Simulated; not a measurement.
# Mg15S16, PBE: a self-consistent calculation at fixed positions

Program: an electronic-structure code (development build), plane waves with its own PAW datasets. The cell is a crystal's, with a point defect. It was generated, and needn't be a real material.

## Input

Lengths are in Å, energies in eV and positions fractional. Keys for the starting density, mixing and convergence are left out.

```yaml
crystal:
  lattice:
    - [-5.24133291, 5.24133291, 5.24133291]
    - [5.24133291, -5.24133291, 5.24133291]
    - [5.24133291, 5.24133291, -5.24133291]
  atoms:
    - { symbol: Mg, position: [0.0, 0.25, 0.75] }
    - { symbol: Mg, position: [0.0, 0.5, 0.5] }
    - { symbol: Mg, position: [0.0, 0.75, 0.25] }
    - { symbol: Mg, position: [0.25, 0.0, 0.75] }
    - { symbol: Mg, position: [0.25, 0.25, 0.5] }
    - { symbol: Mg, position: [0.25, 0.5, 0.25] }
    - { symbol: Mg, position: [0.25, 0.75, 0.0] }
    - { symbol: Mg, position: [0.5, 0.0, 0.5] }
    - { symbol: Mg, position: [0.5, 0.25, 0.25] }
    - { symbol: Mg, position: [0.5, 0.5, 0.0] }
    - { symbol: Mg, position: [0.5, 0.75, 0.75] }
    - { symbol: Mg, position: [0.75, 0.0, 0.25] }
    - { symbol: Mg, position: [0.75, 0.25, 0.0] }
    - { symbol: Mg, position: [0.75, 0.5, 0.75] }
    - { symbol: Mg, position: [0.75, 0.75, 0.5] }
    - { symbol: S, position: [0.5, 0.5, 0.5] }
    - { symbol: S, position: [0.5, 0.75, 0.25] }
    - { symbol: S, position: [0.5, 0.0, 0.0] }
    - { symbol: S, position: [0.5, 0.25, 0.75] }
    - { symbol: S, position: [0.75, 0.5, 0.25] }
    - { symbol: S, position: [0.740145504, 0.740145504, 0.0], spin: 0.3333 }
    - { symbol: S, position: [0.740145504, 0.0, 0.740145504], spin: 0.3333 }
    - { symbol: S, position: [0.75, 0.25, 0.5] }
    - { symbol: S, position: [0.0, 0.5, 0.0] }
    - { symbol: S, position: [0.0, 0.740145504, 0.740145504], spin: 0.3333 }
    - { symbol: S, position: [0.0, 0.0, 0.5] }
    - { symbol: S, position: [0.0, 0.259854496, 0.259854496], spin: 0.3333 }
    - { symbol: S, position: [0.25, 0.5, 0.75] }
    - { symbol: S, position: [0.25, 0.75, 0.5] }
    - { symbol: S, position: [0.259854496, 0.0, 0.259854496], spin: 0.3333 }
    - { symbol: S, position: [0.259854496, 0.259854496, 0.0], spin: 0.3333 }
kpoints:
  mp_grid: { grid: [3, 3, 3], shift: [0.5, 0.5, 0.5] }
magnetization:
  spin_polarized: true
scf:
  occupations: { method: fermi_dirac }
hamiltonian:
  pseudopotentials: { kind: paw }
  xc: pbe
basis:
  ecutwfc: 420
```

## Result

- Free energy: -43330.9834 eV per cell, -1397.7737 eV per atom (its zero depends on the PAW datasets)
- Energy extrapolated to zero smearing: -43330.7708 eV per cell
- Valence electrons: 246
- k-points at the start of the run: 4
- Spin: collinear, with every site's spin moment under 0.01 μB

Electrons near each atom are the smooth valence density's integral over a sphere (radii in Å: Mg 1.40, S 1.32). The spheres may overlap, only waves up to 11 Å⁻¹ are summed, and the values aren't ionic charges.

| Atom | Electrons |
|---|---|
| Mg 1 | 8.96 |
| Mg 2 | 9.07 |
| Mg 3 | 8.96 |
| Mg 4 | 8.96 |
| Mg 5 | 8.96 |
| Mg 6 | 8.96 |
| Mg 7 | 8.96 |
| Mg 8 | 9.07 |
| Mg 9 | 8.96 |
| Mg 10 | 9.07 |
| Mg 11 | 8.96 |
| Mg 12 | 8.96 |
| Mg 13 | 8.96 |
| Mg 14 | 8.96 |
| Mg 15 | 8.96 |
| S 16 | 5.44 |
| S 17 | 5.43 |
| S 18 | 5.44 |
| S 19 | 5.43 |
| S 20 | 5.43 |
| S 21 | 5.37 |
| S 22 | 5.37 |
| S 23 | 5.43 |
| S 24 | 5.44 |
| S 25 | 5.37 |
| S 26 | 5.44 |
| S 27 | 5.37 |
| S 28 | 5.43 |
| S 29 | 5.43 |
| S 30 | 5.37 |
| S 31 | 5.37 |

Long-wave Fourier components of the smooth valence density, as its integral over the cell times exp(-iG·r), in electrons:

| h k l | d, Å | Re | Im |
|---|---|---|---|
| 0 0 1 | 7.412 | -10.4 | 0.00 |
| 0 1 0 | 7.412 | -10.4 | 0.00 |
| 0 1 -1 | 7.412 | -10.4 | 0.00 |
| 1 0 0 | 7.412 | -10.4 | 0.00 |
| 1 0 -1 | 7.412 | -10.4 | 0.00 |
| 1 -1 0 | 7.412 | -10.4 | 0.00 |
| 1 1 -1 | 5.241 | -8.26 | 0.00 |
| 1 -1 1 | 5.241 | -8.26 | 0.00 |
| 1 -1 -1 | 5.241 | -8.26 | 0.00 |
| 0 2 -1 | 4.279 | -9.03 | 0.00 |
| 1 1 0 | 4.279 | -9.03 | 0.00 |
| 1 1 -2 | 4.279 | -9.03 | 0.00 |
| 2 0 -1 | 4.279 | -9.03 | 0.00 |
| 2 -1 0 | 4.279 | -9.03 | 0.00 |

This state isn't known to be the ground state.
